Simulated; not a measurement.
# Ge4Pr2Mo8, PBE: a self-consistent calculation at fixed positions

Program: an electronic-structure code (development build), plane waves with its own PAW datasets. The cell is a known structure type with other elements put in, then strained and with its atoms displaced. It was generated, and needn't be a real material.

## Input

Lengths are in Å, energies in eV and positions fractional. Keys for the starting density, mixing and convergence are left out.

```yaml
crystal:
  lattice:
    - [7.659046, 0.001589, -0.128022]
    - [0.001589, 7.716756, 0.012483]
    - [-0.06866, 0.006695, 4.152162]
  atoms:
    - { symbol: Ge, position: [0.185432, 0.801683, 0.947459] }
    - { symbol: Ge, position: [0.708087, 0.69975, 0.487743] }
    - { symbol: Ge, position: [0.773225, 0.238173, 0.943748] }
    - { symbol: Ge, position: [0.286645, 0.289505, 0.465641] }
    - { symbol: Pr, position: [0.011642, 0.993573, 0.514322] }
    - { symbol: Pr, position: [0.509905, 0.494364, 0.00774] }
    - { symbol: Mo, position: [0.072644, 0.364096, 0.989641] }
    - { symbol: Mo, position: [0.110776, 0.610946, 0.496395] }
    - { symbol: Mo, position: [0.918391, 0.628208, 0.989139] }
    - { symbol: Mo, position: [0.845379, 0.419121, 0.510872] }
    - { symbol: Mo, position: [0.595533, 0.136983, 0.493984] }
    - { symbol: Mo, position: [0.650936, 0.902111, 0.991621] }
    - { symbol: Mo, position: [0.385933, 0.837356, 0.486603] }
    - { symbol: Mo, position: [0.357891, 0.092107, 0.959703] }
kpoints:
  mp_grid: { grid: [3, 3, 4], shift: [0.5, 0.0, 0.5] }
magnetization:
  spin_polarized: false
scf:
  occupations: { method: fermi_dirac }
  lower_state_search: "off"
hamiltonian:
  pseudopotentials: { kind: paw }
  xc: pbe
basis:
  ecutwfc: 420
```

## Result

- Free energy: -70695.1007 eV per cell, -5049.6501 eV per atom (its zero depends on the PAW datasets)
- Energy extrapolated to zero smearing: -70694.6260 eV per cell
- Valence electrons: 194
- k-points at the start of the run: 18
- Spin: not polarised

Electrons near each atom are the smooth valence density's integral over a sphere (radii in Å: Ge 1.40, Pr 1.40, Mo 1.40). The spheres may overlap, only waves up to 11 Å⁻¹ are summed, and the values aren't ionic charges.

| Atom | Electrons |
|---|---|
| Ge 1 | 13.65 |
| Ge 2 | 13.47 |
| Ge 3 | 13.61 |
| Ge 4 | 13.28 |
| Pr 5 | 10.54 |
| Pr 6 | 10.49 |
| Mo 7 | 13.02 |
| Mo 8 | 13.10 |
| Mo 9 | 13.31 |
| Mo 10 | 13.16 |
| Mo 11 | 12.82 |
| Mo 12 | 12.73 |
| Mo 13 | 12.77 |
| Mo 14 | 12.80 |

Long-wave Fourier components of the smooth valence density, as its integral over the cell times exp(-iG·r), in electrons:

| h k l | d, Å | Re | Im |
|---|---|---|---|
| 0 1 0 | 7.717 | -4.21 | 2.31 |
| 1 0 0 | 7.656 | 4.62 | 2.93 |
| 1 1 0 | 5.436 | -23.0 | -2.53 |
| 1 -1 0 | 5.434 | -28.2 | -12.7 |
| 0 0 1 | 4.150 | -1.34 | 8.34 |
| 0 2 0 | 3.858 | -16.7 | 2.87 |
| 2 0 0 | 3.828 | -13.6 | -6.59 |
| 1 0 -1 | 3.701 | 5.51 | -2.49 |
| 0 1 1 | 3.660 | 3.34 | 0.57 |
| 0 1 -1 | 3.650 | 1.86 | -6.84 |
| 1 0 1 | 3.599 | 2.72 | 5.66 |
| 1 2 0 | 3.446 | 13.7 | 4.92 |
| 1 -2 0 | 3.445 | -9.47 | 0.85 |
| 2 1 0 | 3.430 | 10.1 | 0.06 |

This state isn't known to be the ground state.
